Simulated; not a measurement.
# Cs2Gd2Zn2Se6, a composed functional: a self-consistent calculation at fixed positions

Program: an electronic-structure code (development build), plane waves with its own PAW datasets. The cell is strained, with displaced atoms. It was generated, and needn't be a real material.

## Input

Lengths are in Å, energies in eV and positions fractional. Keys for the starting density, mixing and convergence are left out.

```yaml
crystal:
  lattice:
    - [4.138354, -0.00179, -0.005644]
    - [2.072562, -8.031253, -0.107761]
    - [0.014906, -0.14656, -10.923854]
  atoms:
    - { symbol: Cs, position: [0.703253, 0.495103, 0.758097] }
    - { symbol: Cs, position: [0.298809, 0.483871, 0.243385] }
    - { symbol: Gd, position: [0.068644, 0.979041, 0.996113] }
    - { symbol: Gd, position: [0.97301, 0.993168, 0.484665] }
    - { symbol: Zn, position: [0.45529, 0.090485, 0.758421] }
    - { symbol: Zn, position: [0.558321, 0.903831, 0.258693] }
    - { symbol: Se, position: [0.316965, 0.235857, 0.937989] }
    - { symbol: Se, position: [0.651639, 0.746088, 0.425226] }
    - { symbol: Se, position: [0.673223, 0.736653, 0.078406] }
    - { symbol: Se, position: [0.340589, 0.232165, 0.582932] }
    - { symbol: Se, position: [0.025849, 0.89263, 0.746107] }
    - { symbol: Se, position: [0.943768, 0.086909, 0.267128] }
kpoints:
  mp_grid: { grid: [5, 3, 2], shift: [0.5, 0.5, 0.5] }
magnetization:
  spin_polarized: false
scf:
  occupations: { method: fermi_dirac }
  lower_state_search: standard
hamiltonian:
  pseudopotentials: { kind: paw }
  xc: { exchange: r2scan, correlation: pbesol }
basis:
  ecutwfc: 500
```

## Result

- Free energy: -69674.5950 eV per cell, -5806.2162 eV per atom (its zero depends on the PAW datasets)
- Energy extrapolated to zero smearing: -69674.4634 eV per cell
- Valence electrons: 174
- k-points at the start of the run: 15
- Spin: not polarised

Electrons near each atom are the smooth valence density's integral over a sphere (radii in Å: Cs 1.40, Gd 1.40, Zn 1.40, Se 1.40). The spheres may overlap, only waves up to 11 Å⁻¹ are summed, and the values aren't ionic charges.

| Atom | Electrons |
|---|---|
| Cs 1 | 6.69 |
| Cs 2 | 6.69 |
| Gd 3 | 15.75 |
| Gd 4 | 15.84 |
| Zn 5 | 11.55 |
| Zn 6 | 11.58 |
| Se 7 | 15.21 |
| Se 8 | 15.26 |
| Se 9 | 15.16 |
| Se 10 | 15.21 |
| Se 11 | 15.16 |
| Se 12 | 15.32 |

Long-wave Fourier components of the smooth valence density, as its integral over the cell times exp(-iG·r), in electrons:

| h k l | d, Å | Re | Im |
|---|---|---|---|
| 0 0 1 | 10.921 | -0.53 | -1.86 |
| 0 1 0 | 8.028 | 62.3 | 3.88 |
| 0 1 1 | 6.552 | 18.0 | 0.37 |
| 0 1 -1 | 6.388 | -24.5 | 0.06 |
| 0 0 2 | 5.460 | 1.50 | 5.59 |
| 0 1 2 | 4.572 | -0.13 | 7.41 |
| 0 1 -2 | 4.460 | 0.02 | -6.88 |
| 0 2 0 | 4.014 | -0.25 | -0.83 |
| 1 1 0 | 4.008 | -12.3 | -1.37 |
| 1 0 0 | 4.007 | 2.44 | -0.74 |
| 0 2 1 | 3.800 | -5.53 | -1.21 |
| 1 1 1 | 3.774 | -18.7 | -8.32 |
| 1 0 -1 | 3.766 | -23.8 | -9.00 |
| 1 0 1 | 3.757 | 23.5 | -8.39 |

This state isn't known to be the ground state.
